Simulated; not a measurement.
# LuIr2Si2, r2SCAN: a self-consistent calculation at fixed positions

Program: an electronic-structure code (development build), plane waves with its own PAW datasets. The cell is a known structure type with other elements put in, then strained and with its atoms displaced. It was generated, and needn't be a real material.

## Input

Lengths are in Å, energies in eV and positions fractional. Keys for the starting density, mixing and convergence are left out.

```yaml
crystal:
  lattice:
    - [0.079103, 4.208416, -0.059106]
    - [4.15027, 0.079103, -0.036734]
    - [2.15653, 2.211086, -4.837268]
  atoms:
    - { symbol: Lu, position: [0.990421, 0.987438, 0.972506] }
    - { symbol: Ir, position: [0.730254, 0.274009, 0.490696] }
    - { symbol: Ir, position: [0.201594, 0.740073, 0.524812] }
    - { symbol: Si, position: [0.299747, 0.280115, 0.401675] }
    - { symbol: Si, position: [0.709231, 0.705112, 0.576444] }
kpoints:
  mp_grid: { grid: [5, 5, 4], shift: [0.5, 0.0, 0.5] }
magnetization:
  spin_polarized: false
scf:
  occupations: { method: cold, width: 0.1812 }
  lower_state_search: "off"
hamiltonian:
  pseudopotentials: { kind: paw }
  xc: r2scan
basis:
  ecutwfc: 500
```

## Result

- Free energy: -39916.2853 eV per cell, -7983.2571 eV per atom (its zero depends on the PAW datasets)
- Energy extrapolated to zero smearing: -39916.2852 eV per cell
- Valence electrons: 67
- k-points at the start of the run: 50
- Spin: not polarised

Electrons near each atom are the smooth valence density's integral over a sphere (radii in Å: Lu 1.40, Ir 1.40, Si 1.40). The spheres may overlap, only waves up to 11 Å⁻¹ are summed, and the values aren't ionic charges.

| Atom | Electrons |
|---|---|
| Lu 1 | 22.81 |
| Ir 2 | 17.08 |
| Ir 3 | 17.09 |
| Si 4 | 5.30 |
| Si 5 | 5.76 |

Long-wave Fourier components of the smooth valence density, as its integral over the cell times exp(-iG·r), in electrons:

| h k l | d, Å | Re | Im |
|---|---|---|---|
| 0 0 1 | 4.787 | -10.7 | 4.69 |
| 1 0 1 | 3.890 | 18.4 | 4.56 |
| 0 1 1 | 3.829 | 17.6 | 4.70 |
| 1 0 0 | 3.812 | 20.5 | 1.67 |
| 0 1 0 | 3.783 | 15.8 | 1.58 |
| 1 1 1 | 3.010 | -1.48 | 3.04 |
| 1 -1 0 | 2.899 | -0.12 | -5.67 |
| 1 1 2 | 2.586 | 29.7 | 8.35 |
| 1 0 2 | 2.577 | 13.1 | 5.97 |
| 0 1 2 | 2.550 | 16.7 | 6.24 |
| 1 1 0 | 2.512 | 29.9 | 4.82 |
| 0 1 -1 | 2.509 | 19.4 | -1.45 |
| 1 0 -1 | 2.509 | 12.8 | -2.65 |
| 1 -1 1 | 2.488 | 29.8 | 5.83 |

This state isn't known to be the ground state.
